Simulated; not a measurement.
# Ga16Zr8, r2SCAN: a self-consistent calculation at fixed positions

Program: an electronic-structure code (development build), plane waves with its own PAW datasets. The cell is a slab in vacuum. It was generated, and needn't be a real material.

## Input

Lengths are in Å, energies in eV and positions fractional. Keys for the starting density, mixing and convergence are left out.

```yaml
crystal:
  lattice:
    - [6.620633, 0.0, 0.0]
    - [0.08608, 4.142037, 0.0]
    - [0.0, 0.0, 31.67109444]
  atoms:
    - { symbol: Ga, position: [0.951446, 0.998936, 0.28772367] }
    - { symbol: Ga, position: [0.793735, 0.99178, 0.40746338] }
    - { symbol: Ga, position: [0.594245, 0.003762, 0.52740177] }
    - { symbol: Ga, position: [0.380328, 0.007183, 0.65629391] }
    - { symbol: Ga, position: [0.2566, 0.533328, 0.31693722] }
    - { symbol: Ga, position: [0.078268, 0.498087, 0.43505336] }
    - { symbol: Ga, position: [0.903842, 0.520389, 0.55430801] }
    - { symbol: Ga, position: [0.725768, 0.473693, 0.67643265] }
    - { symbol: Ga, position: [0.626114, 0.498654, 0.26838353] }
    - { symbol: Ga, position: [0.438346, 0.50027, 0.392831] }
    - { symbol: Ga, position: [0.268855, 0.473863, 0.51471194] }
    - { symbol: Ga, position: [0.107298, 0.443907, 0.62906559] }
    - { symbol: Ga, position: [0.835932, 0.486239, 0.35194972] }
    - { symbol: Ga, position: [0.667541, 0.513396, 0.47379884] }
    - { symbol: Ga, position: [0.512912, 0.457494, 0.5855619] }
    - { symbol: Ga, position: [0.336394, 0.46769, 0.70772922] }
    - { symbol: Zr, position: [0.574234, 0.979559, 0.33879112] }
    - { symbol: Zr, position: [0.434257, 0.010688, 0.45198685] }
    - { symbol: Zr, position: [0.215221, 0.964982, 0.57480143] }
    - { symbol: Zr, position: [0.04758, 0.961182, 0.69116825] }
    - { symbol: Zr, position: [0.135999, 0.986749, 0.37137678] }
    - { symbol: Zr, position: [0.951056, 0.997635, 0.48756433] }
    - { symbol: Zr, position: [0.749272, 0.995896, 0.61331098] }
    - { symbol: Zr, position: [0.59845, 0.024997, 0.73161647] }
kpoints:
  mp_grid: { grid: [3, 4, 1], shift: [0.5, 0.5, 0.0] }
magnetization:
  spin_polarized: false
scf:
  occupations: { method: fermi_dirac }
  lower_state_search: "off"
hamiltonian:
  pseudopotentials: { kind: paw }
  xc: r2scan
efield:
  axis: 3
  dipole_correction: true
basis:
  ecutwfc: 500
```

## Result

- Free energy: -94210.3317 eV per cell, -3925.4305 eV per atom (its zero depends on the PAW datasets)
- Energy extrapolated to zero smearing: -94210.1361 eV per cell
- Valence electrons: 304
- k-points at the start of the run: 6
- Spin: not polarised

Electrons near each atom are the smooth valence density's integral over a sphere (radii in Å: Ga 1.40, Zr 1.40). The spheres may overlap, only waves up to 11 Å⁻¹ are summed, and the values aren't ionic charges.

| Atom | Electrons |
|---|---|
| Ga 1 | 11.77 |
| Ga 2 | 12.40 |
| Ga 3 | 12.32 |
| Ga 4 | 12.44 |
| Ga 5 | 12.04 |
| Ga 6 | 12.18 |
| Ga 7 | 12.15 |
| Ga 8 | 12.18 |
| Ga 9 | 11.71 |
| Ga 10 | 12.30 |
| Ga 11 | 12.17 |
| Ga 12 | 12.22 |
| Ga 13 | 12.19 |
| Ga 14 | 12.30 |
| Ga 15 | 12.24 |
| Ga 16 | 12.24 |
| Zr 17 | 10.12 |
| Zr 18 | 10.19 |
| Zr 19 | 10.06 |
| Zr 20 | 10.04 |
| Zr 21 | 10.16 |
| Zr 22 | 10.12 |
| Zr 23 | 10.06 |
| Zr 24 | 9.96 |

Long-wave Fourier components of the smooth valence density, as its integral over the cell times exp(-iG·r), in electrons:

| h k l | d, Å | Re | Im |
|---|---|---|---|
| 0 0 1 | 31.671 | -200 | 1.45 |
| 0 0 2 | 15.835 | 13.2 | -0.04 |
| 0 0 3 | 10.557 | 62.6 | -3.18 |
| 0 0 4 | 7.918 | -11.8 | 3.86 |
| 1 0 0 | 6.619 | -13.5 | 9.44 |
| 1 0 1 | 6.479 | 17.9 | -15.0 |
| 1 0 -1 | 6.479 | -8.19 | 7.31 |
| 0 0 5 | 6.334 | -33.9 | 1.25 |
| 1 0 2 | 6.107 | -3.41 | 5.36 |
| 1 0 -2 | 6.107 | 13.5 | -7.26 |
| 1 0 3 | 5.608 | -2.01 | -0.87 |
| 1 0 -3 | 5.608 | 5.22 | -11.3 |
| 0 0 6 | 5.279 | 11.5 | -9.07 |
| 1 0 4 | 5.078 | -6.99 | 6.12 |

This state isn't known to be the ground state.
